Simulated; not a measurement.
# MoO3Y, r2SCAN +U with spin-orbit coupling: a self-consistent calculation at fixed positions

Program: an electronic-structure code (development build), plane waves with its own PAW datasets. The cell is a known structure type with other elements put in, at an estimated volume. It was generated, and needn't be a real material.

## Input

Lengths are in Å, energies in eV and positions fractional. Keys for the starting density, mixing and convergence are left out.

```yaml
crystal:
  lattice:
    - [4.24159939, 0.0, 0.0]
    - [0.0, 4.24159939, 0.0]
    - [0.0, 0.0, 4.24159939]
  atoms:
    - { symbol: Mo, position: [0.0, 0.0, 0.0] }
    - { symbol: O, position: [0.5, 0.0, 0.0] }
    - { symbol: O, position: [0.0, 0.5, 0.0] }
    - { symbol: O, position: [0.0, 0.0, 0.5] }
    - { symbol: "Y", position: [0.5, 0.5, 0.5] }
kpoints:
  mp_grid: { grid: [4, 4, 4], shift: [0.0, 0.0, 0.0] }
magnetization:
  noncollinear: true
  spin_orbit: true
scf:
  occupations: { method: fermi_dirac }
hamiltonian:
  pseudopotentials: { kind: paw_fr }
  xc: r2scan
  hubbard:
    projectors: all-electron-ortho-atomic
    sites: [{ species: Mo, l: d, u_eff: 2.84 }]
basis:
  ecutwfc: 500
```

## Result

- Free energy: -10521.4188 eV per cell, -2104.2838 eV per atom (its zero depends on the PAW datasets)
- Energy extrapolated to zero smearing: -10521.3596 eV per cell
- Valence electrons: 43
- k-points at the start of the run: 10
- Spin: spinor wavefunctions, with every site's spin moment under 0.01 μB

Electrons near each atom are the smooth valence density's integral over a sphere (radii in Å: Mo 1.40, O 0.95, Y 1.40). The spheres may overlap, only waves up to 11 Å⁻¹ are summed, and the values aren't ionic charges.

| Atom | Electrons |
|---|---|
| Mo 1 | 12.65 |
| O 2 | 5.65 |
| O 3 | 5.65 |
| O 4 | 5.65 |
| Y 5 | 8.42 |

Eigenvalues of the Hubbard occupation matrices (spin and orbital together):

- Mo 1 4d: 0.27 0.27 0.27 0.27 0.27 0.27 0.72 0.72 0.72 0.72

Long-wave Fourier components of the smooth valence density, as its integral over the cell times exp(-iG·r), in electrons:

| h k l | d, Å | Re | Im |
|---|---|---|---|
| 0 0 1 | 4.242 | 8.35 | 0.00 |
| 0 1 0 | 4.242 | 8.35 | 0.00 |
| 1 0 0 | 4.242 | 8.35 | 0.00 |
| 0 1 1 | 2.999 | 8.20 | 0.00 |
| 0 1 -1 | 2.999 | 8.20 | 0.00 |
| 1 0 1 | 2.999 | 8.20 | 0.00 |
| 1 0 -1 | 2.999 | 8.20 | 0.00 |
| 1 1 0 | 2.999 | 8.20 | 0.00 |
| 1 -1 0 | 2.999 | 8.20 | 0.00 |
| 1 1 1 | 2.449 | -9.47 | 0.00 |
| 1 1 -1 | 2.449 | -9.47 | 0.00 |
| 1 -1 1 | 2.449 | -9.47 | 0.00 |
| 1 -1 -1 | 2.449 | -9.47 | 0.00 |
| 0 0 2 | 2.121 | 17.7 | 0.00 |

A later search on this cell and these settings reached a state 357 meV per atom lower, so the state above isn't the ground state.
